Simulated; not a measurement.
# Ge3Ag4Li8, PBE: a self-consistent calculation at fixed positions

Program: an electronic-structure code (development build), plane waves with its own PAW datasets. The cell is a crystal's, with a point defect. It was generated, and needn't be a real material.

## Input

Lengths are in Å, energies in eV and positions fractional. Keys for the starting density, mixing and convergence are left out.

```yaml
crystal:
  lattice:
    - [4.544203, 0.014175, -0.021513]
    - [-2.259825, 3.90131, 0.034558]
    - [-2.336964, 1.383805, 14.379376]
  atoms:
    - { symbol: Ge, position: [0.731031, 0.286543, 0.145657] }
    - { symbol: Ge, position: [0.529589, 0.479858, 0.589886] }
    - { symbol: Ge, position: [0.453762, 0.530578, 0.409794] }
    - { symbol: Ag, position: [0.950817, 0.040096, 0.898091] }
    - { symbol: Ag, position: [0.043014, 0.974913, 0.116074] }
    - { symbol: Ag, position: [0.192068, 0.761552, 0.665935] }
    - { symbol: Ag, position: [0.785637, 0.213726, 0.34747] }
    - { symbol: Li, position: [0.617088, 0.412631, 0.784526] }
    - { symbol: Li, position: [0.386886, 0.587464, 0.221671] }
    - { symbol: Li, position: [0.906302, 0.107579, 0.70698] }
    - { symbol: Li, position: [0.06651, 0.88844, 0.285963] }
    - { symbol: Li, position: [0.167672, 0.816848, 0.473127] }
    - { symbol: Li, position: [0.846496, 0.141663, 0.524186] }
    - { symbol: Li, position: [0.332257, 0.645441, 0.041765] }
    - { symbol: Li, position: [0.661061, 0.347154, 0.963494] }
kpoints:
  mp_grid: { grid: [5, 5, 2], shift: [0.0, 0.0, 0.0] }
magnetization:
  spin_polarized: false
scf:
  occupations: { method: gaussian, width: 0.0374 }
  lower_state_search: "off"
hamiltonian:
  pseudopotentials: { kind: paw }
  xc: pbe
basis:
  ecutwfc: 420
```

## Result

- Free energy: -44887.9749 eV per cell, -2992.5317 eV per atom (its zero depends on the PAW datasets)
- Energy extrapolated to zero smearing: -44887.9722 eV per cell
- Valence electrons: 142
- k-points at the start of the run: 26
- Spin: not polarised

Electrons near each atom are the smooth valence density's integral over a sphere (radii in Å: Ge 1.40, Ag 1.40, Li 1.40). The spheres may overlap, only waves up to 11 Å⁻¹ are summed, and the values aren't ionic charges.

| Atom | Electrons |
|---|---|
| Ge 1 | 12.89 |
| Ge 2 | 12.86 |
| Ge 3 | 12.89 |
| Ag 4 | 17.97 |
| Ag 5 | 18.17 |
| Ag 6 | 18.03 |
| Ag 7 | 18.13 |
| Li 8 | 2.54 |
| Li 9 | 2.73 |
| Li 10 | 2.77 |
| Li 11 | 2.83 |
| Li 12 | 2.76 |
| Li 13 | 2.81 |
| Li 14 | 2.62 |
| Li 15 | 2.68 |

Long-wave Fourier components of the smooth valence density, as its integral over the cell times exp(-iG·r), in electrons:

| h k l | d, Å | Re | Im |
|---|---|---|---|
| 0 0 1 | 14.359 | -6.46 | -11.5 |
| 0 0 2 | 7.180 | 0.22 | -12.0 |
| 0 0 3 | 4.787 | 8.51 | -6.48 |
| 1 0 0 | 3.922 | 14.8 | 11.2 |
| 1 -1 -1 | 3.907 | 7.13 | -9.31 |
| 0 1 0 | 3.888 | 8.35 | -10.7 |
| 1 0 -1 | 3.876 | 10.6 | 5.34 |
| 0 1 1 | 3.854 | 9.30 | -8.67 |
| 1 -1 0 | 3.845 | 8.35 | 0.39 |
| 1 -1 -2 | 3.699 | 50.5 | -2.65 |
| 1 0 1 | 3.697 | 45.7 | 8.34 |
| 0 1 -1 | 3.659 | 50.3 | -6.81 |
| 0 0 4 | 3.590 | -56.2 | 12.9 |
| 1 0 -2 | 3.585 | 11.5 | -0.01 |

This state isn't known to be the ground state.
